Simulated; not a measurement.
# Ti4B4, a composed functional: a self-consistent calculation at fixed positions

Program: an electronic-structure code (development build), plane waves with its own PAW datasets. The cell is a known structure type with other elements put in, at an estimated volume. It was generated, and needn't be a real material.

## Input

Lengths are in Å, energies in eV and positions fractional. Keys for the starting density, mixing and convergence are left out.

```yaml
crystal:
  lattice:
    - [4.27062027, 0.0, 0.0]
    - [0.0, 5.67144383, 0.0]
    - [0.0, 0.0, 3.57723899]
  atoms:
    - { symbol: Ti, position: [0.125, 0.18, 0.25] }
    - { symbol: Ti, position: [0.875, 0.82, 0.75] }
    - { symbol: Ti, position: [0.625, 0.32, 0.75] }
    - { symbol: Ti, position: [0.375, 0.68, 0.25] }
    - { symbol: B, position: [0.64, 0.037, 0.25] }
    - { symbol: B, position: [0.36, 0.963, 0.75] }
    - { symbol: B, position: [0.14, 0.463, 0.75] }
    - { symbol: B, position: [0.86, 0.537, 0.25] }
kpoints:
  mp_grid: { grid: [4, 3, 5], shift: [0.0, 0.5, 0.5] }
magnetization:
  spin_polarized: false
scf:
  occupations: { method: fermi_dirac, width: 0.0143 }
  lower_state_search: "off"
hamiltonian:
  pseudopotentials: { kind: paw }
  xc: { exchange: r2scan, correlation: pbe }
basis:
  ecutwfc: 500
```

## Result

- Free energy: -10646.8839 eV per cell, -1330.8605 eV per atom (its zero depends on the PAW datasets)
- Energy extrapolated to zero smearing: -10646.8837 eV per cell
- Valence electrons: 60
- k-points at the start of the run: 18
- Spin: not polarised

Electrons near each atom are the smooth valence density's integral over a sphere (radii in Å: Ti 1.40, B 1.15). The spheres may overlap, only waves up to 11 Å⁻¹ are summed, and the values aren't ionic charges.

| Atom | Electrons |
|---|---|
| Ti 1 | 11.27 |
| Ti 2 | 11.27 |
| Ti 3 | 11.27 |
| Ti 4 | 11.27 |
| B 5 | 2.94 |
| B 6 | 2.94 |
| B 7 | 2.94 |
| B 8 | 2.94 |

Long-wave Fourier components of the smooth valence density, as its integral over the cell times exp(-iG·r), in electrons:

| h k l | d, Å | Re | Im |
|---|---|---|---|
| 1 1 0 | 3.412 | 5.69 | 0.00 |
| 1 -1 0 | 3.412 | 5.69 | 0.00 |
| 0 2 0 | 2.836 | -13.2 | 0.00 |
| 1 0 1 | 2.742 | -15.2 | 0.00 |
| 1 0 -1 | 2.742 | 15.2 | 0.00 |
| 1 1 1 | 2.469 | -15.0 | 0.00 |
| 1 1 -1 | 2.469 | 15.0 | 0.00 |
| 1 -1 1 | 2.469 | 15.0 | 0.00 |
| 1 -1 -1 | 2.469 | -15.0 | 0.00 |
| 1 2 0 | 2.362 | -11.4 | 0.00 |
| 1 -2 0 | 2.362 | 11.4 | 0.00 |
| 0 2 1 | 2.222 | -18.1 | 0.00 |
| 0 2 -1 | 2.222 | 18.1 | 0.00 |
| 2 0 0 | 2.135 | -0.69 | 0.00 |

This state isn't known to be the ground state.
